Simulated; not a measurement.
# Pa4, a composed functional: a self-consistent calculation at fixed positions

Program: an electronic-structure code (development build), plane waves with its own PAW datasets. The cell is a known structure type with other elements put in, then strained and with its atoms displaced. It was generated, and needn't be a real material.

## Input

Lengths are in Å, energies in eV and positions fractional. Keys for the starting density, mixing and convergence are left out.

```yaml
crystal:
  lattice:
    - [1.61657, 2.861803, 0.044637]
    - [-1.748658, 2.938064, 0.045529]
    - [-0.00289, 0.168578, 10.943527]
  atoms:
    - { symbol: Pa, position: [0.966657, 0.007569, 0.014272] }
    - { symbol: Pa, position: [0.02848, 0.005224, 0.497265] }
    - { symbol: Pa, position: [0.359623, 0.300792, 0.749009] }
    - { symbol: Pa, position: [0.621257, 0.703379, 0.258574] }
kpoints:
  mp_grid: { grid: [6, 6, 2], shift: [0.0, 0.5, 0.0] }
magnetization:
  spin_polarized: false
scf:
  occupations: { method: fermi_dirac }
  lower_state_search: "off"
hamiltonian:
  pseudopotentials: { kind: paw }
  xc: { exchange: slater, correlation: lyp }
basis:
  ecutwfc: 420
```

## Result

- Free energy: -52607.6094 eV per cell, -13151.9023 eV per atom (its zero depends on the PAW datasets)
- Energy extrapolated to zero smearing: -52607.4529 eV per cell
- Valence electrons: 52
- k-points at the start of the run: 36
- Spin: not polarised

Electrons near each atom are the smooth valence density's integral over a sphere (radii in Å: Pa 1.40). The spheres may overlap, only waves up to 11 Å⁻¹ are summed, and the values aren't ionic charges.

| Atom | Electrons |
|---|---|
| Pa 1 | 9.87 |
| Pa 2 | 9.92 |
| Pa 3 | 9.84 |
| Pa 4 | 9.94 |

Long-wave Fourier components of the smooth valence density, as its integral over the cell times exp(-iG·r), in electrons:

| h k l | d, Å | Re | Im |
|---|---|---|---|
| 0 0 1 | 10.940 | -0.77 | -1.27 |
| 0 0 2 | 5.470 | -0.10 | -0.46 |
| 0 0 3 | 3.647 | 0.93 | -2.13 |
| 0 1 0 | 2.967 | 6.39 | -0.29 |
| 1 1 0 | 2.897 | 4.27 | -0.46 |
| 0 1 1 | 2.875 | 8.20 | -0.83 |
| 0 1 -1 | 2.853 | -7.98 | 0.32 |
| 1 0 0 | 2.853 | 2.52 | -0.21 |
| 1 1 1 | 2.822 | -7.00 | 0.94 |
| 1 1 -1 | 2.779 | 7.01 | 2.41 |
| 1 0 1 | 2.771 | 5.96 | 1.35 |
| 1 0 -1 | 2.750 | -5.61 | 1.45 |
| 0 0 4 | 2.735 | 15.0 | -1.81 |
| 0 1 2 | 2.625 | 8.58 | -0.89 |

This state isn't known to be the ground state.
